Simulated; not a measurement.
# Tm2P2O8SnSrLi2S4, PBE: a self-consistent calculation at fixed positions

Program: an electronic-structure code (development build), plane waves with its own PAW datasets. The cell is a stack of two films. It was generated, and needn't be a real material.

## Input

Lengths are in Å, energies in eV and positions fractional. Keys for the starting density, mixing and convergence are left out.

```yaml
crystal:
  lattice:
    - [5.867633, -0.010036, 0.003719]
    - [-2.053467, 5.488178, 0.003228]
    - [0.006588, 0.008574, 10.346137]
  atoms:
    - { symbol: Tm, position: [0.583999, 0.903728, 0.155302] }
    - { symbol: Tm, position: [0.195161, 0.297608, 0.254885] }
    - { symbol: P, position: [0.980319, 0.519222, 0.0524] }
    - { symbol: P, position: [0.804655, 0.690683, 0.355728] }
    - { symbol: O, position: [0.443125, 0.054273, 0.323589] }
    - { symbol: O, position: [0.912464, 0.940762, 0.28882] }
    - { symbol: O, position: [0.804953, 0.688673, 0.054908] }
    - { symbol: O, position: [0.55506, 0.574665, 0.289922] }
    - { symbol: O, position: [0.338148, 0.152531, 0.082987] }
    - { symbol: O, position: [0.233084, 0.625765, 0.116079] }
    - { symbol: O, position: [0.974061, 0.516096, 0.3533] }
    - { symbol: O, position: [0.87498, 0.259148, 0.118139] }
    - { symbol: Sn, position: [0.251512, 0.752787, 0.678115] }
    - { symbol: Sr, position: [0.543556, 0.45697, 0.936156] }
    - { symbol: Li, position: [0.894186, 0.116607, 0.804253] }
    - { symbol: Li, position: [0.611465, 0.410584, 0.549448] }
    - { symbol: S, position: [0.2716, 0.149623, 0.694997] }
    - { symbol: S, position: [0.643017, 0.781881, 0.657925] }
    - { symbol: S, position: [0.024588, 0.563902, 0.48033] }
    - { symbol: S, position: [0.059295, 0.53413, 0.870852] }
kpoints:
  mp_grid: { grid: [4, 4, 2], shift: [0.0, 0.5, 0.0] }
magnetization:
  spin_polarized: false
scf:
  occupations: { method: fermi_dirac }
  lower_state_search: "off"
hamiltonian:
  pseudopotentials: { kind: paw }
  xc: pbe
basis:
  ecutwfc: 420
```

## Result

- Free energy: -45464.2512 eV per cell, -2273.2126 eV per atom (its zero depends on the PAW datasets)
- Energy extrapolated to zero smearing: -45463.7571 eV per cell
- Valence electrons: 158
- k-points at the start of the run: 16
- Spin: not polarised

Electrons near each atom are the smooth valence density's integral over a sphere (radii in Å: Tm 1.40, P 1.39, O 0.95, Sn 1.40, Sr 1.40, Li 1.40, S 1.32). The spheres may overlap, only waves up to 11 Å⁻¹ are summed, and the values aren't ionic charges.

| Atom | Electrons |
|---|---|
| Tm 1 | 21.07 |
| Tm 2 | 21.04 |
| P 3 | 8.23 |
| P 4 | 8.06 |
| O 5 | 5.46 |
| O 6 | 5.92 |
| O 7 | 5.85 |
| O 8 | 5.91 |
| O 9 | 5.56 |
| O 10 | 5.95 |
| O 11 | 6.33 |
| O 12 | 5.88 |
| Sn 13 | 12.58 |
| Sr 14 | 8.36 |
| Li 15 | 2.70 |
| Li 16 | 2.80 |
| S 17 | 5.42 |
| S 18 | 5.41 |
| S 19 | 7.44 |
| S 20 | 5.81 |

Long-wave Fourier components of the smooth valence density, as its integral over the cell times exp(-iG·r), in electrons:

| h k l | d, Å | Re | Im |
|---|---|---|---|
| 0 0 1 | 10.346 | 17.6 | -47.1 |
| 1 0 0 | 5.492 | -4.86 | -12.5 |
| 0 1 0 | 5.485 | -9.38 | 8.12 |
| 0 0 2 | 5.173 | -34.4 | -25.5 |
| 1 0 1 | 4.854 | -5.25 | 10.1 |
| 0 1 1 | 4.849 | -12.4 | -9.20 |
| 1 0 -1 | 4.847 | -12.9 | 5.46 |
| 0 1 -1 | 4.843 | 14.5 | 1.64 |
| 1 -1 0 | 4.821 | -0.21 | 17.2 |
| 1 -1 1 | 4.370 | 22.3 | -3.33 |
| 1 -1 -1 | 4.370 | -20.2 | 21.5 |
| 1 0 2 | 3.769 | -1.21 | 35.5 |
| 0 1 2 | 3.766 | -1.41 | -13.2 |
| 1 0 -2 | 3.762 | 5.10 | 3.37 |

This state isn't known to be the ground state.
